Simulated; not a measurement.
# ReO6Sr2Zn, a composed functional: a self-consistent calculation at fixed positions

Program: an electronic-structure code (development build), plane waves with its own PAW datasets. The cell is strained, with displaced atoms. It was generated, and needn't be a real material.

## Input

Lengths are in Å, energies in eV and positions fractional. Keys for the starting density, mixing and convergence are left out.

```yaml
crystal:
  lattice:
    - [-0.007056, 5.474253, 0.02782]
    - [5.528552, -0.007056, -0.008459]
    - [2.766818, 2.713637, -3.941762]
  atoms:
    - { symbol: Re, position: [0.522638, 0.516374, 0.007844] }
    - { symbol: O, position: [0.25111, 0.239012, 0.498681] }
    - { symbol: O, position: [0.730413, 0.789078, 0.482054] }
    - { symbol: O, position: [0.19861, 0.272908, 0.022022] }
    - { symbol: O, position: [0.292754, 0.785844, 0.996967] }
    - { symbol: O, position: [0.80923, 0.729935, 0.973432] }
    - { symbol: O, position: [0.708568, 0.215997, 0.975717] }
    - { symbol: Sr, position: [0.749759, 0.22953, 0.507609] }
    - { symbol: Sr, position: [0.269597, 0.765611, 0.506219] }
    - { symbol: Zn, position: [0.003655, 0.999876, 0.971619] }
kpoints:
  mp_grid: { grid: [4, 4, 5], shift: [0.5, 0.5, 0.0] }
magnetization:
  spin_polarized: false
scf:
  occupations: { method: fermi_dirac }
  lower_state_search: "off"
hamiltonian:
  pseudopotentials: { kind: paw }
  xc: { exchange: { pbe: 0.58, b88: 0.42 }, correlation: pbesol }
basis:
  ecutwfc: 420
```

## Result

- Free energy: -24761.3583 eV per cell, -2476.1358 eV per atom (its zero depends on the PAW datasets)
- Energy extrapolated to zero smearing: -24761.2623 eV per cell
- Valence electrons: 83
- k-points at the start of the run: 40
- Spin: not polarised

Electrons near each atom are the smooth valence density's integral over a sphere (radii in Å: Re 1.40, O 0.95, Sr 1.40, Zn 1.40). The spheres may overlap, only waves up to 11 Å⁻¹ are summed, and the values aren't ionic charges.

| Atom | Electrons |
|---|---|
| Re 1 | 14.27 |
| O 2 | 5.76 |
| O 3 | 5.68 |
| O 4 | 5.66 |
| O 5 | 5.73 |
| O 6 | 5.85 |
| O 7 | 5.72 |
| Sr 8 | 8.15 |
| Sr 9 | 8.13 |
| Zn 10 | 12.54 |

Long-wave Fourier components of the smooth valence density, as its integral over the cell times exp(-iG·r), in electrons:

| h k l | d, Å | Re | Im |
|---|---|---|---|
| 0 1 1 | 4.537 | -3.70 | 3.54 |
| 0 1 0 | 4.524 | 3.16 | 0.91 |
| 1 0 0 | 4.521 | -1.60 | 1.18 |
| 1 0 1 | 4.479 | -0.27 | 3.17 |
| 0 0 1 | 3.951 | 17.3 | 2.12 |
| 1 -1 0 | 3.895 | 16.1 | 1.67 |
| 1 1 1 | 3.885 | 15.7 | 0.79 |
| 1 -1 -1 | 2.787 | 13.7 | -2.01 |
| 1 1 0 | 2.777 | 14.2 | -1.91 |
| 0 2 1 | 2.764 | 16.2 | -2.00 |
| 1 1 2 | 2.763 | 12.5 | -0.55 |
| 1 -1 1 | 2.761 | 15.1 | -2.84 |
| 2 0 1 | 2.737 | 16.9 | -1.53 |
| 1 0 -1 | 2.383 | 3.85 | -0.90 |

This state isn't known to be the ground state.
